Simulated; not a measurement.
# TaSe4Pb2, a composed functional: a self-consistent calculation at fixed positions

Program: an electronic-structure code (development build), plane waves with its own PAW datasets. The cell is a crystal's, with a point defect. It was generated, and needn't be a real material.

## Input

Lengths are in Å, energies in eV and positions fractional. Keys for the starting density, mixing and convergence are left out.

```yaml
crystal:
  lattice:
    - [4.96253, 2.852044, -0.043135]
    - [-1.669164, 2.878002, 0.004964]
    - [3.25048, -0.03514, 9.034784]
  atoms:
    - { symbol: Ta, position: [0.881573, 0.762538, 0.503865] }
    - { symbol: Se, position: [0.380679, 0.640318, 0.266629] }
    - { symbol: Se, position: [0.810047, 0.096911, 0.313161] }
    - { symbol: Se, position: [0.166013, 0.839949, 0.674344] }
    - { symbol: Se, position: [0.695391, 0.432413, 0.687966] }
    - { symbol: Pb, position: [0.001264, 0.005672, 0.012885] }
    - { symbol: Pb, position: [0.544353, 0.452666, 0.971227] }
kpoints:
  mp_grid: { grid: [4, 6, 2], shift: [0.0, 0.5, 0.5] }
magnetization:
  spin_polarized: false
scf:
  occupations: { method: gaussian, width: 0.0327 }
  lower_state_search: "off"
hamiltonian:
  pseudopotentials: { kind: paw }
  xc:
    exchange: { pbe: { weight: 1.0, kappa: 0.78, mu: 0.1235 } }
    correlation: { pbe: { weight: 1.0, beta: 0.0559 } }
basis:
  ecutwfc: 420
```

## Result

- Free energy: -54974.0343 eV per cell, -7853.4335 eV per atom (its zero depends on the PAW datasets)
- Energy extrapolated to zero smearing: -54974.0322 eV per cell
- Valence electrons: 105
- k-points at the start of the run: 24
- Spin: not polarised

Electrons near each atom are the smooth valence density's integral over a sphere (radii in Å: Ta 1.40, Se 1.40, Pb 1.40). The spheres may overlap, only waves up to 11 Å⁻¹ are summed, and the values aren't ionic charges.

| Atom | Electrons |
|---|---|
| Ta 1 | 11.38 |
| Se 2 | 14.78 |
| Se 3 | 15.12 |
| Se 4 | 14.83 |
| Se 5 | 15.39 |
| Pb 6 | 11.99 |
| Pb 7 | 12.13 |

Long-wave Fourier components of the smooth valence density, as its integral over the cell times exp(-iG·r), in electrons:

| h k l | d, Å | Re | Im |
|---|---|---|---|
| 0 0 1 | 9.058 | -6.66 | -0.01 |
| 1 0 0 | 5.481 | 5.21 | 14.4 |
| 1 0 1 | 5.434 | -8.95 | -2.76 |
| 0 0 2 | 4.529 | -10.4 | -6.41 |
| 1 0 -1 | 4.185 | -8.49 | -11.1 |
| 1 0 2 | 4.123 | 4.47 | 0.43 |
| 0 1 0 | 3.274 | -1.31 | 11.6 |
| 0 1 -1 | 3.271 | -0.57 | -3.06 |
| 1 0 -2 | 3.082 | 16.7 | 9.49 |
| 1 0 3 | 3.041 | 4.17 | -5.96 |
| 0 0 3 | 3.019 | 41.6 | 11.2 |
| 0 1 1 | 2.918 | -2.88 | -16.6 |
| 0 1 -2 | 2.910 | -2.70 | -5.32 |
| 1 -1 1 | 2.881 | 50.9 | 2.21 |

This state isn't known to be the ground state.
